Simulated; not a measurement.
# CsHgBr3P, BLYP: a self-consistent calculation at fixed positions

Program: an electronic-structure code (development build), plane waves with its own PAW datasets. The cell is a crystal's, with a point defect. It was generated, and needn't be a real material.

## Input

Lengths are in Å, energies in eV and positions fractional. Keys for the starting density, mixing and convergence are left out.

```yaml
crystal:
  lattice:
    - [5.926724, 0.002676, 0.017865]
    - [0.002676, 5.93826, -0.003891]
    - [0.017865, -0.003891, 5.945338]
  atoms:
    - { symbol: Cs, position: [0.006996, 0.001527, 0.002498] }
    - { symbol: Hg, position: [0.498015, 0.498245, 0.498033] }
    - { symbol: Br, position: [0.000558, 0.498289, 0.499806] }
    - { symbol: Br, position: [0.48541, 0.005874, 0.504602] }
    - { symbol: Br, position: [0.495868, 0.50554, 0.995505] }
    - { symbol: P, position: [0.772977, 0.21581, 0.46635] }
kpoints:
  mp_grid: { grid: [3, 3, 3], shift: [0.0, 0.5, 0.5] }
magnetization:
  spin_polarized: false
scf:
  occupations: { method: fermi_dirac, width: 0.012 }
  lower_state_search: "off"
hamiltonian:
  pseudopotentials: { kind: paw }
  xc: blyp
basis:
  ecutwfc: 420
```

## Result

- Free energy: -28675.1191 eV per cell, -4779.1865 eV per atom (its zero depends on the PAW datasets)
- Energy extrapolated to zero smearing: -28675.1166 eV per cell
- Valence electrons: 55
- k-points at the start of the run: 14
- Spin: not polarised

Electrons near each atom are the smooth valence density's integral over a sphere (radii in Å: Cs 1.40, Hg 1.40, Br 1.40, P 1.39). The spheres may overlap, only waves up to 11 Å⁻¹ are summed, and the values aren't ionic charges.

| Atom | Electrons |
|---|---|
| Cs 1 | 6.67 |
| Hg 2 | 18.64 |
| Br 3 | 6.25 |
| Br 4 | 6.28 |
| Br 5 | 6.04 |
| P 6 | 5.03 |

Long-wave Fourier components of the smooth valence density, as its integral over the cell times exp(-iG·r), in electrons:

| h k l | d, Å | Re | Im |
|---|---|---|---|
| 0 0 1 | 5.945 | -20.1 | -0.82 |
| 0 1 0 | 5.938 | -15.9 | -4.08 |
| 1 0 0 | 5.927 | -16.1 | 2.62 |
| 1 0 1 | 4.210 | 16.0 | -2.83 |
| 0 1 -1 | 4.204 | 15.8 | 3.34 |
| 0 1 1 | 4.199 | 14.5 | 3.29 |
| 1 1 0 | 4.197 | 19.0 | -0.01 |
| 1 -1 0 | 4.193 | 13.3 | 0.68 |
| 1 0 -1 | 4.185 | 14.6 | -2.32 |
| 1 -1 1 | 3.435 | 2.82 | -0.06 |
| 1 1 1 | 3.434 | -1.48 | -1.26 |
| 1 1 -1 | 3.423 | -1.60 | 0.26 |
| 1 -1 -1 | 3.418 | 2.35 | -0.52 |
| 0 0 2 | 2.973 | 25.3 | 0.96 |

This state isn't known to be the ground state.
